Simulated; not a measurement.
# HfOs, r2SCAN with spin-orbit coupling: a self-consistent calculation at fixed positions

Program: an electronic-structure code (development build), plane waves with its own PAW datasets. The cell is a known structure type with other elements put in, at an estimated volume. It was generated, and needn't be a real material.

## Input

Lengths are in Å, energies in eV and positions fractional. Keys for the starting density, mixing and convergence are left out.

```yaml
crystal:
  lattice:
    - [3.19935, 0.0, 0.0]
    - [0.0, 3.19935, 0.0]
    - [0.0, 0.0, 3.19935]
  atoms:
    - { symbol: Hf, position: [0.0, 0.0, 0.0] }
    - { symbol: Os, position: [0.5, 0.5, 0.5] }
kpoints:
  mp_grid: { grid: [6, 6, 6], shift: [0.5, 0.5, 0.5] }
magnetization:
  noncollinear: true
  spin_orbit: true
scf:
  occupations: { method: gaussian, width: 0.0173 }
hamiltonian:
  pseudopotentials: { kind: paw_fr }
  xc: r2scan
basis:
  ecutwfc: 500
```

## Result

- Free energy: -27082.0355 eV per cell, -13541.0178 eV per atom (its zero depends on the PAW datasets)
- Energy extrapolated to zero smearing: -27082.0355 eV per cell
- Valence electrons: 42
- k-points at the start of the run: 10
- Spin: spinor wavefunctions, with every site's spin moment under 0.01 μB

Electrons near each atom are the smooth valence density's integral over a sphere (radii in Å: Hf 1.40, Os 1.40). The spheres may overlap, only waves up to 11 Å⁻¹ are summed, and the values aren't ionic charges.

| Atom | Electrons |
|---|---|
| Hf 1 | 24.30 |
| Os 2 | 15.06 |

Long-wave Fourier components of the smooth valence density, as its integral over the cell times exp(-iG·r), in electrons:

| h k l | d, Å | Re | Im |
|---|---|---|---|
| 0 0 1 | 3.199 | 8.42 | 0.00 |
| 0 1 0 | 3.199 | 8.42 | 0.00 |
| 1 0 0 | 3.199 | 8.42 | 0.00 |
| 0 1 1 | 2.262 | 20.1 | 0.00 |
| 0 1 -1 | 2.262 | 20.1 | 0.00 |
| 1 0 1 | 2.262 | 20.1 | 0.00 |
| 1 0 -1 | 2.262 | 20.1 | 0.00 |
| 1 1 0 | 2.262 | 20.1 | 0.00 |
| 1 -1 0 | 2.262 | 20.1 | 0.00 |
| 1 1 1 | 1.847 | 6.73 | 0.00 |
| 1 1 -1 | 1.847 | 6.73 | 0.00 |
| 1 -1 1 | 1.847 | 6.73 | 0.00 |
| 1 -1 -1 | 1.847 | 6.73 | 0.00 |
| 0 0 2 | 1.600 | 11.8 | 0.00 |

This state isn't known to be the ground state.
